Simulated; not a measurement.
# S4IrTl3, PBE: a self-consistent calculation at fixed positions

Program: an electronic-structure code (development build), plane waves with its own PAW datasets. The cell is a known structure type with other elements put in, then strained and with its atoms displaced. It was generated, and needn't be a real material.

## Input

Lengths are in Å, energies in eV and positions fractional. Keys for the starting density, mixing and convergence are left out.

```yaml
crystal:
  lattice:
    - [-3.71579, 3.815705, 3.741023]
    - [3.647947, -3.818709, 3.676183]
    - [3.621743, 3.724662, -3.744026]
  atoms:
    - { symbol: S, position: [0.302322, 0.299675, 0.317069] }
    - { symbol: S, position: [0.673426, 0.992131, 0.996842] }
    - { symbol: S, position: [0.995293, 0.004913, 0.652347] }
    - { symbol: S, position: [0.995332, 0.678953, 0.993916] }
    - { symbol: Ir, position: [0.006008, 0.005194, 0.007754] }
    - { symbol: Tl, position: [0.992924, 0.478769, 0.482435] }
    - { symbol: Tl, position: [0.506697, 0.012515, 0.490323] }
    - { symbol: Tl, position: [0.515389, 0.502373, 0.010237] }
kpoints:
  mp_grid: { grid: [4, 4, 4], shift: [0.5, 0.5, 0.0] }
magnetization:
  spin_polarized: false
scf:
  occupations: { method: cold, width: 0.0335 }
  lower_state_search: "off"
hamiltonian:
  pseudopotentials: { kind: paw }
  xc: pbe
basis:
  ecutwfc: 420
```

## Result

- Free energy: -49875.0995 eV per cell, -6234.3874 eV per atom (its zero depends on the PAW datasets)
- Energy extrapolated to zero smearing: -49875.0993 eV per cell
- Valence electrons: 80
- k-points at the start of the run: 32
- Spin: not polarised

Electrons near each atom are the smooth valence density's integral over a sphere (radii in Å: S 1.32, Ir 1.40, Tl 1.40). The spheres may overlap, only waves up to 11 Å⁻¹ are summed, and the values aren't ionic charges.

| Atom | Electrons |
|---|---|
| S 1 | 6.05 |
| S 2 | 5.52 |
| S 3 | 5.32 |
| S 4 | 5.63 |
| Ir 5 | 17.12 |
| Tl 6 | 11.19 |
| Tl 7 | 11.17 |
| Tl 8 | 11.18 |

Long-wave Fourier components of the smooth valence density, as its integral over the cell times exp(-iG·r), in electrons:

| h k l | d, Å | Re | Im |
|---|---|---|---|
| 1 -1 0 | 5.300 | 9.19 | -0.20 |
| 0 1 -1 | 5.290 | 8.40 | 2.54 |
| 1 0 0 | 5.284 | 9.44 | 1.37 |
| 1 0 -1 | 5.239 | 8.22 | 0.75 |
| 0 0 1 | 5.167 | 8.40 | -3.19 |
| 0 1 0 | 5.143 | 9.58 | -2.55 |
| 1 -1 1 | 3.769 | 30.5 | -1.44 |
| 1 1 -1 | 3.708 | 30.7 | -1.63 |
| 1 -1 -1 | 3.634 | 30.1 | -1.13 |
| 2 -1 0 | 3.085 | 2.15 | -6.00 |
| 1 -2 1 | 3.068 | 1.00 | 8.99 |
| 2 0 -1 | 3.057 | 2.03 | -7.09 |
| 2 -1 -1 | 3.038 | 1.50 | -6.41 |
| 0 1 -2 | 3.035 | 2.37 | 6.50 |

This state isn't known to be the ground state.
